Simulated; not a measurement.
# SrGaHSi, a composed functional: a self-consistent calculation at fixed positions

Program: an electronic-structure code (development build), plane waves with its own PAW datasets. The cell is strained, with displaced atoms. It was generated, and needn't be a real material.

## Input

Lengths are in Å, energies in eV and positions fractional. Keys for the starting density, mixing and convergence are left out.

```yaml
crystal:
  lattice:
    - [2.041235, 3.775068, 0.041428]
    - [-2.104229, 3.811438, -0.061828]
    - [0.123336, -0.014068, 5.24478]
  atoms:
    - { symbol: Sr, position: [0.002534, 0.986851, 0.006291] }
    - { symbol: Ga, position: [0.652178, 0.668005, 0.547377] }
    - { symbol: H, position: [0.687344, 0.649594, 0.912442] }
    - { symbol: Si, position: [0.306987, 0.36632, 0.454003] }
kpoints:
  mp_grid: { grid: [5, 5, 4], shift: [0.5, 0.5, 0.0] }
magnetization:
  spin_polarized: false
scf:
  occupations: { method: fermi_dirac }
  lower_state_search: "off"
hamiltonian:
  pseudopotentials: { kind: paw }
  xc: { exchange: r2scan, correlation: pbesol }
basis:
  ecutwfc: 500
```

## Result

- Free energy: -8016.7945 eV per cell, -2004.1986 eV per atom (its zero depends on the PAW datasets)
- Energy extrapolated to zero smearing: -8016.7944 eV per cell
- Valence electrons: 28
- k-points at the start of the run: 51
- Spin: not polarised

Electrons near each atom are the smooth valence density's integral over a sphere (radii in Å: Sr 1.40, Ga 1.40, H 0.66, Si 1.40). The spheres may overlap, only waves up to 11 Å⁻¹ are summed, and the values aren't ionic charges.

| Atom | Electrons |
|---|---|
| Sr 1 | 7.99 |
| Ga 2 | 12.09 |
| H 3 | 0.66 |
| Si 4 | 3.30 |

Long-wave Fourier components of the smooth valence density, as its integral over the cell times exp(-iG·r), in electrons:

| h k l | d, Å | Re | Im |
|---|---|---|---|
| 0 0 1 | 5.240 | -5.32 | 2.70 |
| 1 1 0 | 3.793 | 0.09 | -7.82 |
| 0 1 0 | 3.661 | -1.03 | 8.53 |
| 1 0 0 | 3.609 | -1.16 | 7.15 |
| 1 1 -1 | 3.079 | 5.55 | 8.08 |
| 0 1 -1 | 3.067 | 12.3 | -4.39 |
| 1 1 1 | 3.066 | 11.8 | 5.34 |
| 1 0 1 | 3.030 | 6.94 | -7.33 |
| 0 1 1 | 2.940 | 6.13 | -7.35 |
| 1 0 -1 | 2.919 | 12.2 | -3.87 |
| 0 0 2 | 2.620 | 11.6 | -4.12 |
| 0 1 -2 | 2.178 | -3.64 | 4.29 |
| 1 2 0 | 2.175 | 10.8 | 0.98 |
| 1 0 2 | 2.162 | 2.11 | 7.10 |

This state isn't known to be the ground state.
